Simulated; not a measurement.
# C2NH5, a composed functional: a self-consistent calculation at fixed positions

Program: an electronic-structure code (development build), plane waves with its own PAW datasets. The system is an isolated atom, molecule or cluster in a periodic box.

## Input

Lengths are in Å, energies in eV and positions fractional. Keys for the starting density, mixing and convergence are left out.

```yaml
crystal:
  lattice:
    - [10.239906, 0.0, 0.0]
    - [0.0, 10.089693, 0.0]
    - [0.0, 0.0, 9.863389]
  atoms:
    - { symbol: C, position: [0.564406625, 0.576375894, 0.442763092] }
    - { symbol: "N", position: [0.48680255, 0.513368553, 0.550509838] }
    - { symbol: C, position: [0.427308776, 0.423256974, 0.530153506] }
    - { symbol: H, position: [0.617493337, 0.489452582, 0.392075623] }
    - { symbol: H, position: [0.637317632, 0.629985062, 0.488931733] }
    - { symbol: H, position: [0.495021926, 0.631918118, 0.376527096] }
    - { symbol: H, position: [0.362682368, 0.377434313, 0.623472904] }
    - { symbol: H, position: [0.417792738, 0.368081882, 0.435071615] }
kpoints:
  mp_grid: { grid: [1, 1, 1], shift: [0.0, 0.0, 0.0] }
magnetization:
  spin_polarized: false
scf:
  occupations: { method: fermi_dirac, width: 0.0125 }
  lower_state_search: "off"
hamiltonian:
  pseudopotentials: { kind: paw }
  xc: { exchange: r2scan, correlation: pbesol }
basis:
  ecutwfc: 500
```

## Result

- Free energy: -970.3232 eV per cell, -121.2904 eV per atom (its zero depends on the PAW datasets)
- Energy extrapolated to zero smearing: -970.3232 eV per cell
- Valence electrons: 18
- k-points at the start of the run: 1
- Spin: not polarised

Electrons near each atom are the smooth valence density's integral over a sphere (radii in Å: C 1.06, N 1.02, H 0.66). The spheres may overlap, only waves up to 11 Å⁻¹ are summed, and the values aren't ionic charges.

| Atom | Electrons |
|---|---|
| C 1 | 4.68 |
| N 2 | 5.80 |
| C 3 | 5.25 |
| H 4 | 0.83 |
| H 5 | 0.97 |
| H 6 | 0.85 |
| H 7 | 0.76 |
| H 8 | 0.88 |

Long-wave Fourier components of the smooth valence density, as its integral over the cell times exp(-iG·r), in electrons:

| h k l | d, Å | Re | Im |
|---|---|---|---|
| 1 0 0 | 10.240 | -15.5 | -0.45 |
| 0 1 0 | 10.090 | -15.2 | 0.40 |
| 0 0 1 | 9.863 | -15.8 | -0.01 |
| 1 1 0 | 7.187 | 10.6 | -0.25 |
| 1 -1 0 | 7.187 | 15.8 | 0.80 |
| 1 0 1 | 7.104 | 15.3 | 0.36 |
| 1 0 -1 | 7.104 | 12.0 | 0.40 |
| 0 1 1 | 7.053 | 14.8 | -0.53 |
| 0 1 -1 | 7.053 | 12.0 | -0.14 |
| 1 1 1 | 5.809 | -11.9 | 0.30 |
| 1 1 -1 | 5.809 | -6.81 | -0.06 |
| 1 -1 1 | 5.809 | -14.3 | -0.34 |
| 1 -1 -1 | 5.809 | -13.7 | -0.98 |
| 2 0 0 | 5.120 | 9.81 | 0.84 |

This state isn't known to be the ground state.
